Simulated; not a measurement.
# Ta8, PBE: a self-consistent calculation at fixed positions

Program: an electronic-structure code (development build), plane waves with its own PAW datasets. The cell is a slab in vacuum. It was generated, and needn't be a real material.

## Input

Lengths are in Å, energies in eV and positions fractional. Keys for the starting density, mixing and convergence are left out.

```yaml
crystal:
  lattice:
    - [2.782718, 0.0, 0.0]
    - [-0.843286, 2.673496, 0.0]
    - [0.0, 0.0, 33.14251109]
  atoms:
    - { symbol: Ta, position: [0.242503, 0.76587, 0.2564682] }
    - { symbol: Ta, position: [0.735838, 0.231805, 0.32507515] }
    - { symbol: Ta, position: [0.222286, 0.736808, 0.39499512] }
    - { symbol: Ta, position: [0.72426, 0.260251, 0.46081251] }
    - { symbol: Ta, position: [0.201187, 0.725599, 0.53478961] }
    - { symbol: Ta, position: [0.690042, 0.214904, 0.60404262] }
    - { symbol: Ta, position: [0.193467, 0.682749, 0.67219798] }
    - { symbol: Ta, position: [0.664171, 0.18598, 0.74353181] }
kpoints:
  mp_grid: { grid: [7, 7, 1], shift: [0.0, 0.0, 0.0] }
magnetization:
  spin_polarized: false
scf:
  occupations: { method: methfessel_paxton, width: 0.018 }
  lower_state_search: "off"
hamiltonian:
  pseudopotentials: { kind: paw }
  xc: pbe
efield:
  axis: 3
  dipole_correction: true
  amplitude: 0.033
basis:
  ecutwfc: 420
```

## Result

- Free energy: -79455.4377 eV per cell, -9931.9297 eV per atom (its zero depends on the PAW datasets)
- Energy extrapolated to zero smearing: -79455.4377 eV per cell
- Valence electrons: 104
- k-points at the start of the run: 25
- Spin: not polarised

Electrons near each atom are the smooth valence density's integral over a sphere (radii in Å: Ta 1.40). The spheres may overlap, only waves up to 11 Å⁻¹ are summed, and the values aren't ionic charges.

| Atom | Electrons |
|---|---|
| Ta 1 | 11.33 |
| Ta 2 | 11.50 |
| Ta 3 | 11.56 |
| Ta 4 | 11.51 |
| Ta 5 | 11.43 |
| Ta 6 | 11.52 |
| Ta 7 | 11.48 |
| Ta 8 | 11.27 |

Long-wave Fourier components of the smooth valence density, as its integral over the cell times exp(-iG·r), in electrons:

| h k l | d, Å | Re | Im |
|---|---|---|---|
| 0 0 1 | 33.142 | -58.6 | -0.51 |
| 0 0 2 | 16.571 | -10.7 | 0.42 |
| 0 0 3 | 11.047 | 18.1 | -0.07 |
| 0 0 4 | 8.286 | 8.63 | 0.26 |
| 0 0 5 | 6.628 | -6.37 | -0.93 |
| 0 0 6 | 5.524 | -10.9 | 1.09 |
| 0 0 7 | 4.735 | 4.75 | -0.11 |
| 0 0 8 | 4.143 | 7.33 | -1.29 |
| 0 0 9 | 3.683 | 1.80 | 1.78 |
| 0 0 10 | 3.314 | -10.7 | -1.10 |
| 0 0 11 | 3.013 | -1.89 | 0.37 |
| 0 0 12 | 2.762 | 9.48 | -0.80 |
| 0 1 0 | 2.674 | 0.59 | 0.02 |
| 0 1 1 | 2.665 | 6.53 | 0.00 |

This state isn't known to be the ground state.
